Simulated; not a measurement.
# Cs2La6, a composed functional: a self-consistent calculation at fixed positions

Program: an electronic-structure code (development build), plane waves with its own PAW datasets. The cell is a known structure type with other elements put in, at an estimated volume. It was generated, and needn't be a real material.

## Input

Lengths are in Å, energies in eV and positions fractional. Keys for the starting density, mixing and convergence are left out.

```yaml
crystal:
  lattice:
    - [6.159428, 0.0, 0.0]
    - [-3.079714, 5.334226, 0.0]
    - [0.0, 0.0, 10.915801]
  atoms:
    - { symbol: Cs, position: [0.3333, 0.6667, 0.25] }
    - { symbol: Cs, position: [0.6666, 0.3333, 0.75] }
    - { symbol: La, position: [0.0, 0.0, 0.25] }
    - { symbol: La, position: [0.0, 0.0, 0.75] }
    - { symbol: La, position: [0.3333, 0.6667, 0.583] }
    - { symbol: La, position: [0.6666, 0.3333, 0.083] }
    - { symbol: La, position: [0.3333, 0.6667, 0.917] }
    - { symbol: La, position: [0.6667, 0.3334, 0.417] }
kpoints:
  mp_grid: { grid: [4, 4, 2], shift: [0.0, 0.0, 0.5] }
magnetization:
  spin_polarized: false
scf:
  occupations: { method: fermi_dirac }
  lower_state_search: "off"
hamiltonian:
  pseudopotentials: { kind: paw }
  xc: { exchange: r2scan, correlation: pbe }
basis:
  ecutwfc: 500
```

## Result

- Free energy: -48948.9350 eV per cell, -6118.6169 eV per atom (its zero depends on the PAW datasets)
- Energy extrapolated to zero smearing: -48948.7289 eV per cell
- Valence electrons: 84
- k-points at the start of the run: 16
- Spin: not polarised

Electrons near each atom are the smooth valence density's integral over a sphere (radii in Å: Cs 1.40, La 1.40). The spheres may overlap, only waves up to 11 Å⁻¹ are summed, and the values aren't ionic charges.

| Atom | Electrons |
|---|---|
| Cs 1 | 6.75 |
| Cs 2 | 6.75 |
| La 3 | 8.16 |
| La 4 | 8.16 |
| La 5 | 8.17 |
| La 6 | 8.17 |
| La 7 | 8.17 |
| La 8 | 8.17 |

Long-wave Fourier components of the smooth valence density, as its integral over the cell times exp(-iG·r), in electrons:

| h k l | d, Å | Re | Im |
|---|---|---|---|
| 0 0 2 | 5.458 | -12.3 | 0.00 |
| 0 1 0 | 5.334 | -5.92 | 0.00 |
| 1 0 0 | 5.334 | -5.92 | 0.00 |
| 1 -1 0 | 5.334 | -5.92 | -0.01 |
| 0 1 1 | 4.793 | -2.66 | 0.00 |
| 0 1 -1 | 4.793 | 2.67 | 0.00 |
| 1 0 1 | 4.793 | 2.67 | 0.00 |
| 1 0 -1 | 4.793 | -2.67 | 0.00 |
| 1 -1 1 | 4.793 | -2.67 | 0.00 |
| 1 -1 -1 | 4.793 | 2.67 | 0.00 |
| 0 1 2 | 3.815 | -12.0 | 0.00 |
| 0 1 -2 | 3.815 | -12.0 | 0.00 |
| 1 0 2 | 3.815 | -12.0 | 0.00 |
| 1 0 -2 | 3.815 | -12.0 | 0.00 |

This state isn't known to be the ground state.
